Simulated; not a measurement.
# F6MgPd, a composed functional: a self-consistent calculation at fixed positions

Program: an electronic-structure code (development build), plane waves with its own PAW datasets. The cell is strained, with displaced atoms. It was generated, and needn't be a real material.

## Input

Lengths are in Å, energies in eV and positions fractional. Keys for the starting density, mixing and convergence are left out.

```yaml
crystal:
  lattice:
    - [2.523604, 4.395471, -0.028126]
    - [-2.516133, 4.391158, -0.004401]
    - [-0.023897, -2.94582, 4.545517]
  atoms:
    - { symbol: F, position: [0.235883, 0.625062, 0.753124] }
    - { symbol: F, position: [0.910455, 0.240983, 0.77632] }
    - { symbol: F, position: [0.637627, 0.923353, 0.77837] }
    - { symbol: F, position: [0.732645, 0.380732, 0.227288] }
    - { symbol: F, position: [0.08665, 0.730913, 0.187983] }
    - { symbol: F, position: [0.372186, 0.099193, 0.237231] }
    - { symbol: Mg, position: [0.471639, 0.495899, 0.490019] }
    - { symbol: Pd, position: [0.003609, 0.996582, 0.008943] }
kpoints:
  mp_grid: { grid: [3, 3, 2], shift: [0, 0, 0] }
magnetization:
  spin_polarized: false
scf:
  occupations: { method: gaussian, width: 0.0464 }
hamiltonian:
  pseudopotentials: { kind: paw }
  xc: { exchange: pbe, correlation: pbe, exx: { coeff: 0.116 } }
basis:
  ecutwfc: 420
```

## Result

The hybrid ran on the mesh above. Its free energy and density were then corrected to a 4×4×4 mesh, by adding the change that a PBE run showed between the two meshes.

- Free energy: -13747.0157 eV per cell, -1718.3770 eV per atom (its zero depends on the PAW datasets)
- Valence electrons: 70
- k-points at the start of the run: 10
- Spin: not polarised

Electrons near each atom are the smooth valence density's integral over a sphere (radii in Å: F 0.96, Mg 1.40, Pd 1.40). The spheres may overlap, only waves up to 11 Å⁻¹ are summed, and the values aren't ionic charges.

| Atom | Electrons |
|---|---|
| F 1 | 6.74 |
| F 2 | 6.73 |
| F 3 | 6.79 |
| F 4 | 6.71 |
| F 5 | 6.81 |
| F 6 | 6.79 |
| Mg 7 | 9.30 |
| Pd 8 | 18.68 |

Long-wave Fourier components of the smooth valence density, as its integral over the cell times exp(-iG·r), in electrons:

| h k l | d, Å | Re | Im |
|---|---|---|---|
| 0 0 1 | 4.534 | 12.2 | -0.92 |
| 1 1 -1 | 4.190 | 8.64 | -0.20 |
| 0 1 0 | 4.165 | 7.02 | -0.59 |
| 1 0 0 | 4.150 | 8.00 | -1.35 |
| 1 0 -1 | 3.699 | 24.9 | 0.05 |
| 1 1 0 | 3.678 | 23.0 | 3.96 |
| 0 1 -1 | 3.668 | 23.8 | 0.24 |
| 1 1 -2 | 2.699 | 12.3 | 3.06 |
| 0 1 1 | 2.689 | 14.7 | 2.33 |
| 1 0 1 | 2.670 | 15.6 | 2.76 |
| 2 1 -1 | 2.534 | -0.65 | 2.36 |
| 1 2 -1 | 2.530 | 4.57 | 1.80 |
| 1 -1 0 | 2.520 | 2.35 | 0.11 |
| 1 0 -2 | 2.323 | 4.91 | 1.95 |

This state isn't known to be the ground state.
